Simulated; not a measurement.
# Cs2Sb2O4, a composed functional: a self-consistent calculation at fixed positions

Program: an electronic-structure code (development build), plane waves with its own PAW datasets. The cell is a slab in vacuum. It was generated, and needn't be a real material.

## Input

Lengths are in Å, energies in eV and positions fractional. Keys for the starting density, mixing and convergence are left out.

```yaml
crystal:
  lattice:
    - [5.518508, 0.0, 0.0]
    - [0.10275, -9.778771, 0.0]
    - [0.0, 0.0, 14.297341]
  atoms:
    - { symbol: Cs, position: [0.106904, 0.949652, 0.189814] }
    - { symbol: Cs, position: [0.542509, 0.24883, 0.206324] }
    - { symbol: Sb, position: [0.090434, 0.495316, 0.197075] }
    - { symbol: Sb, position: [0.583158, 0.66727, 0.192116] }
    - { symbol: O, position: [0.879455, 0.600406, 0.11275] }
    - { symbol: O, position: [0.861271, 0.125011, 0.040007] }
    - { symbol: O, position: [0.38363, 0.044472, 0.052622] }
    - { symbol: O, position: [0.400388, 0.537662, 0.132036] }
kpoints:
  mp_grid: { grid: [3, 2, 1], shift: [0.5, 0.5, 0.0] }
magnetization:
  spin_polarized: false
scf:
  occupations: { method: gaussian, width: 0.011 }
  lower_state_search: "off"
hamiltonian:
  pseudopotentials: { kind: paw }
  xc: { exchange: { rpbe: 0.23, b88: 0.77 }, correlation: pbe }
basis:
  ecutwfc: 420
```

## Result

- Free energy: -26651.6251 eV per cell, -3331.4531 eV per atom (its zero depends on the PAW datasets)
- Energy extrapolated to zero smearing: -26651.6251 eV per cell
- Valence electrons: 72
- k-points at the start of the run: 3
- Spin: not polarised

Electrons near each atom are the smooth valence density's integral over a sphere (radii in Å: Cs 1.40, Sb 1.40, O 0.95). The spheres may overlap, only waves up to 11 Å⁻¹ are summed, and the values aren't ionic charges.

| Atom | Electrons |
|---|---|
| Cs 1 | 6.70 |
| Cs 2 | 6.69 |
| Sb 3 | 13.32 |
| Sb 4 | 13.41 |
| O 5 | 5.63 |
| O 6 | 5.19 |
| O 7 | 5.24 |
| O 8 | 5.78 |

Long-wave Fourier components of the smooth valence density, as the integral over the cell of the density times exp(-iG·r), in electrons:

| h k l | d, Å | Re | Im |
|---|---|---|---|
| 0 0 1 | 14.297 | 35.7 | -54.6 |
| 0 1 0 | 9.779 | -14.0 | 5.35 |
| 0 1 1 | 8.071 | 5.47 | 17.7 |
| 0 1 -1 | 8.071 | -9.39 | -16.4 |
| 0 0 2 | 7.149 | -21.3 | -43.3 |
| 0 1 2 | 5.771 | 24.4 | 3.83 |
| 0 1 -2 | 5.771 | 11.2 | -20.4 |
| 1 0 0 | 5.518 | -2.39 | -1.57 |
| 1 0 1 | 5.148 | -3.18 | 2.84 |
| 1 0 -1 | 5.148 | 1.82 | -2.01 |
| 0 2 0 | 4.889 | 15.9 | -22.3 |
| 1 1 0 | 4.828 | -3.36 | -2.87 |
| 1 -1 0 | 4.784 | 1.09 | 2.04 |
| 0 0 3 | 4.766 | -29.3 | 2.05 |

This state isn't known to be the ground state.
